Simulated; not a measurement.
# OH2, r2SCAN: a self-consistent calculation at fixed positions

Program: an electronic-structure code (development build), plane waves with its own PAW datasets. The system is an isolated atom, molecule or cluster in a periodic box.

## Input

Lengths are in Å, energies in eV and positions fractional. Keys for the starting density, mixing and convergence are left out.

```yaml
crystal:
  lattice:
    - [10.286756, 0.0, 0.0]
    - [0.0, 9.829113, 0.0]
    - [0.0, 0.0, 10.863465]
  atoms:
    - { symbol: O, position: [0.538400665, 0.476952925, 0.471162412], spin: 1.0 }
    - { symbol: H, position: [0.461599335, 0.523047075, 0.436354461] }
    - { symbol: H, position: [0.524041473, 0.482888716, 0.563645539] }
kpoints:
  mp_grid: { grid: [1, 1, 1], shift: [0.0, 0.0, 0.0] }
magnetization:
  spin_polarized: true
scf:
  occupations: { method: fermi_dirac }
hamiltonian:
  pseudopotentials: { kind: paw }
  xc: r2scan
basis:
  ecutwfc: 500
total_charge: 1
```

## Result

- Free energy: -589.9148 eV per cell, -196.6383 eV per atom (its zero depends on the PAW datasets)
- Energy extrapolated to zero smearing: -589.9148 eV per cell
- Valence electrons: 7
- k-points at the start of the run: 1
- Spin: collinear
- Total spin moment of the cell: about 1.0 μB

Electrons near each atom are the smooth valence density's integral over a sphere (radii in Å: O 0.95, H 0.66). The spheres may overlap, only waves up to 11 Å⁻¹ are summed, and the values aren't ionic charges. The spin moments are the program's own, from other spheres that don't overlap.

| Atom | Electrons | Spin moment, μB |
|---|---|---|
| O 1 | 5.57 | 0.36 |
| H 2 | 0.95 | -0.01 |
| H 3 | 0.88 | -0.01 |

Long-wave Fourier components of the smooth valence density, as its integral over the cell times exp(-iG·r), in electrons:

| h k l | d, Å | Re | Im |
|---|---|---|---|
| 0 0 1 | 10.864 | -6.66 | -1.04 |
| 1 0 0 | 10.287 | -6.62 | 1.33 |
| 0 1 0 | 9.829 | -6.73 | -0.81 |
| 1 0 1 | 7.469 | 6.48 | -0.30 |
| 1 0 -1 | 7.469 | 6.12 | -2.26 |
| 0 1 1 | 7.289 | 6.30 | 1.78 |
| 0 1 -1 | 7.289 | 6.51 | -0.22 |
| 1 1 0 | 7.106 | 6.60 | -0.52 |
| 1 -1 0 | 7.106 | 6.14 | -2.04 |
| 1 1 1 | 5.947 | -6.35 | -0.49 |
| 1 1 -1 | 5.947 | -6.21 | 1.48 |
| 1 -1 1 | 5.947 | -6.10 | 1.05 |
| 1 -1 -1 | 5.947 | -5.57 | 2.86 |
| 0 0 2 | 5.432 | 5.72 | 1.89 |

This state isn't known to be the ground state.
